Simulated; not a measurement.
# Hf2Ge4, PBE: a self-consistent calculation at fixed positions

Program: an electronic-structure code (development build), plane waves with its own PAW datasets. The cell is strained, with displaced atoms. It was generated, and needn't be a real material.

## Input

Lengths are in Å, energies in eV and positions fractional. Keys for the starting density, mixing and convergence are left out.

```yaml
crystal:
  lattice:
    - [3.901902, -0.030308, -0.093419]
    - [2.010544, -7.463137, -0.066994]
    - [0.092548, -0.01022, -3.70779]
  atoms:
    - { symbol: Hf, position: [0.112318, 0.751441, 0.742448] }
    - { symbol: Hf, position: [0.879733, 0.230088, 0.227197] }
    - { symbol: Ge, position: [0.744702, 0.519205, 0.820139] }
    - { symbol: Ge, position: [0.363313, 0.46962, 0.309376] }
    - { symbol: Ge, position: [0.462804, 0.122122, 0.804867] }
    - { symbol: Ge, position: [0.619887, 0.908341, 0.198644] }
kpoints:
  mp_grid: { grid: [5, 3, 5], shift: [0.5, 0.0, 0.5] }
magnetization:
  spin_polarized: false
scf:
  occupations: { method: fermi_dirac }
  lower_state_search: "off"
hamiltonian:
  pseudopotentials: { kind: paw }
  xc: pbe
basis:
  ecutwfc: 420
```

## Result

- Free energy: -48622.3154 eV per cell, -8103.7192 eV per atom (its zero depends on the PAW datasets)
- Energy extrapolated to zero smearing: -48622.2859 eV per cell
- Valence electrons: 108
- k-points at the start of the run: 38
- Spin: not polarised

Electrons near each atom are the smooth valence density's integral over a sphere (radii in Å: Hf 1.40, Ge 1.40). The spheres may overlap, only waves up to 11 Å⁻¹ are summed, and the values aren't ionic charges.

| Atom | Electrons |
|---|---|
| Hf 1 | 24.13 |
| Hf 2 | 24.29 |
| Ge 3 | 13.39 |
| Ge 4 | 13.46 |
| Ge 5 | 13.40 |
| Ge 6 | 13.38 |

Long-wave Fourier components of the smooth valence density, as its integral over the cell times exp(-iG·r), in electrons:

| h k l | d, Å | Re | Im |
|---|---|---|---|
| 0 1 0 | 7.447 | -2.25 | -2.67 |
| 1 1 0 | 3.785 | 12.7 | 8.44 |
| 1 0 0 | 3.757 | 3.48 | 8.38 |
| 0 2 0 | 3.724 | -13.5 | -4.03 |
| 0 0 1 | 3.704 | 9.67 | -0.22 |
| 0 1 1 | 3.323 | -22.7 | -6.13 |
| 0 1 -1 | 3.310 | 32.4 | 0.25 |
| 1 2 0 | 3.089 | -35.7 | 2.64 |
| 1 -1 0 | 3.043 | -20.1 | -1.65 |
| 1 1 1 | 2.715 | -15.9 | -12.4 |
| 1 0 1 | 2.700 | 12.7 | 13.7 |
| 0 2 1 | 2.633 | 17.7 | -6.70 |
| 0 2 -1 | 2.620 | -16.6 | 0.53 |
| 1 1 -1 | 2.586 | 3.09 | -1.04 |

This state isn't known to be the ground state.
